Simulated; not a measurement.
# Tl3EuAgSn2, PBE: a self-consistent calculation at fixed positions

Program: an electronic-structure code (development build), plane waves with its own PAW datasets. The cell is a stack of two films. It was generated, and needn't be a real material.

## Input

Lengths are in Å, energies in eV and positions fractional. Keys for the starting density, mixing and convergence are left out.

```yaml
crystal:
  lattice:
    - [4.761109, 0.064942, 0.013766]
    - [0.064942, 4.763572, 0.079289]
    - [0.025506, 0.146907, 8.821569]
  atoms:
    - { symbol: Tl, position: [0.341629, 0.902726, 0.149383] }
    - { symbol: Tl, position: [0.383018, 0.35902, 0.427245] }
    - { symbol: Tl, position: [0.866976, 0.414552, 0.147025] }
    - { symbol: Eu, position: [0.843626, 0.875689, 0.422115] }
    - { symbol: Ag, position: [0.48446, 0.37368, 0.887542] }
    - { symbol: Sn, position: [0.945753, 0.390571, 0.703652] }
    - { symbol: Sn, position: [0.477332, 0.903516, 0.689537] }
kpoints:
  mp_grid: { grid: [4, 4, 2], shift: [0.0, 0.5, 0.5] }
magnetization:
  spin_polarized: false
scf:
  occupations: { method: fermi_dirac }
  lower_state_search: "off"
hamiltonian:
  pseudopotentials: { kind: paw }
  xc: pbe
basis:
  ecutwfc: 420
```

## Result

- Free energy: -62731.6622 eV per cell, -8961.6660 eV per atom (its zero depends on the PAW datasets)
- Energy extrapolated to zero smearing: -62731.1986 eV per cell
- Valence electrons: 103
- k-points at the start of the run: 16
- Spin: not polarised

Electrons near each atom are the smooth valence density's integral over a sphere (radii in Å: Tl 1.40, Eu 1.40, Ag 1.40, Sn 1.40). The spheres may overlap, only waves up to 11 Å⁻¹ are summed, and the values aren't ionic charges.

| Atom | Electrons |
|---|---|
| Tl 1 | 11.25 |
| Tl 2 | 11.34 |
| Tl 3 | 11.26 |
| Eu 4 | 14.80 |
| Ag 5 | 18.03 |
| Sn 6 | 12.16 |
| Sn 7 | 12.20 |

Long-wave Fourier components of the smooth valence density, as its integral over the cell times exp(-iG·r), in electrons:

| h k l | d, Å | Re | Im |
|---|---|---|---|
| 0 0 1 | 8.818 | -5.08 | 4.41 |
| 0 1 0 | 4.760 | -7.99 | -9.88 |
| 1 0 0 | 4.760 | -15.2 | 3.89 |
| 0 0 2 | 4.409 | -6.61 | 2.10 |
| 0 1 1 | 4.248 | -2.48 | -17.5 |
| 1 0 1 | 4.197 | -9.30 | -16.5 |
| 1 0 -1 | 4.180 | -9.89 | 5.54 |
| 0 1 -1 | 4.132 | -20.8 | -1.53 |
| 1 1 0 | 3.412 | -6.35 | -0.34 |
| 1 -1 0 | 3.321 | -2.45 | -5.85 |
| 0 1 2 | 3.289 | 8.98 | -8.11 |
| 1 0 2 | 3.243 | -4.73 | -11.8 |
| 1 0 -2 | 3.226 | -1.37 | 12.7 |
| 1 1 1 | 3.212 | 13.4 | -14.7 |

This state isn't known to be the ground state.
